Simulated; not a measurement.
# RuCs2Br6, PBE +U with spin-orbit coupling: a self-consistent calculation at fixed positions

Program: an electronic-structure code (development build), plane waves with its own PAW datasets. The cell is a known structure type with other elements put in, at an estimated volume. It was generated, and needn't be a real material.

## Input

Lengths are in Å, energies in eV and positions fractional. Keys for the starting density, mixing and convergence are left out.

```yaml
crystal:
  lattice:
    - [0.0, 5.59957903, 5.59957903]
    - [5.59957903, 0.0, 5.59957903]
    - [5.59957903, 5.59957903, 0.0]
  atoms:
    - { symbol: Ru, position: [0.0, 0.0, 0.0] }
    - { symbol: Cs, position: [0.25, 0.25, 0.25] }
    - { symbol: Cs, position: [0.75, 0.75, 0.75] }
    - { symbol: Br, position: [0.782201658, 0.217798342, 0.217798342] }
    - { symbol: Br, position: [0.217798342, 0.782201658, 0.782201658] }
    - { symbol: Br, position: [0.217798342, 0.782201658, 0.217798342] }
    - { symbol: Br, position: [0.782201658, 0.217798342, 0.782201658] }
    - { symbol: Br, position: [0.217798342, 0.217798342, 0.782201658] }
    - { symbol: Br, position: [0.782201658, 0.782201658, 0.217798342] }
kpoints:
  mp_grid: { grid: [3, 3, 3], shift: [0.0, 0.0, 0.0] }
magnetization:
  noncollinear: true
  spin_orbit: true
scf:
  occupations: { method: fermi_dirac, width: 0.0138 }
hamiltonian:
  pseudopotentials: { kind: paw_fr }
  xc: pbe
  hubbard:
    projectors: all-electron-ortho-atomic
    sites: [{ species: Ru, l: d, u_eff: 1.64 }]
basis:
  ecutwfc: 420
```

## Result

- Free energy: -33939.0493 eV per cell, -3771.0055 eV per atom (its zero depends on the PAW datasets)
- Energy extrapolated to zero smearing: -33939.0493 eV per cell
- Valence electrons: 76
- k-points at the start of the run: 4
- Spin: spinor wavefunctions, with every site's spin moment under 0.01 μB

Electrons near each atom are the smooth valence density's integral over a sphere (radii in Å: Ru 1.40, Cs 1.40, Br 1.40). The spheres may overlap, only waves up to 11 Å⁻¹ are summed, and the values aren't ionic charges.

| Atom | Electrons |
|---|---|
| Ru 1 | 15.20 |
| Cs 2 | 6.67 |
| Cs 3 | 6.67 |
| Br 4 | 6.11 |
| Br 5 | 6.11 |
| Br 6 | 6.11 |
| Br 7 | 6.11 |
| Br 8 | 6.11 |
| Br 9 | 6.11 |

Eigenvalues of the Hubbard occupation matrices (spin and orbital together):

- Ru 1 4d: 0.38 0.38 0.54 0.54 0.54 0.54 0.99 0.99 0.99 0.99

Long-wave Fourier components of the smooth valence density, as its integral over the cell times exp(-iG·r), in electrons:

| h k l | d, Å | Re | Im |
|---|---|---|---|
| 0 0 1 | 6.466 | 21.1 | 0.00 |
| 0 1 0 | 6.466 | 21.1 | 0.00 |
| 1 0 0 | 6.466 | 21.1 | 0.00 |
| 1 1 1 | 6.466 | 21.1 | 0.00 |
| 0 1 1 | 5.600 | 12.8 | 0.00 |
| 1 0 1 | 5.600 | 12.8 | 0.00 |
| 1 1 0 | 5.600 | 12.8 | 0.00 |
| 0 1 -1 | 3.959 | 13.6 | 0.00 |
| 1 0 -1 | 3.959 | 13.6 | 0.00 |
| 1 1 2 | 3.959 | 13.6 | 0.00 |
| 1 2 1 | 3.959 | 13.6 | 0.00 |
| 1 -1 0 | 3.959 | 13.6 | 0.00 |
| 2 1 1 | 3.959 | 13.6 | 0.00 |
| 0 1 2 | 3.377 | 9.27 | 0.00 |

A later search on this cell and these settings reached a state 31 meV per atom lower, so the state above isn't the ground state.
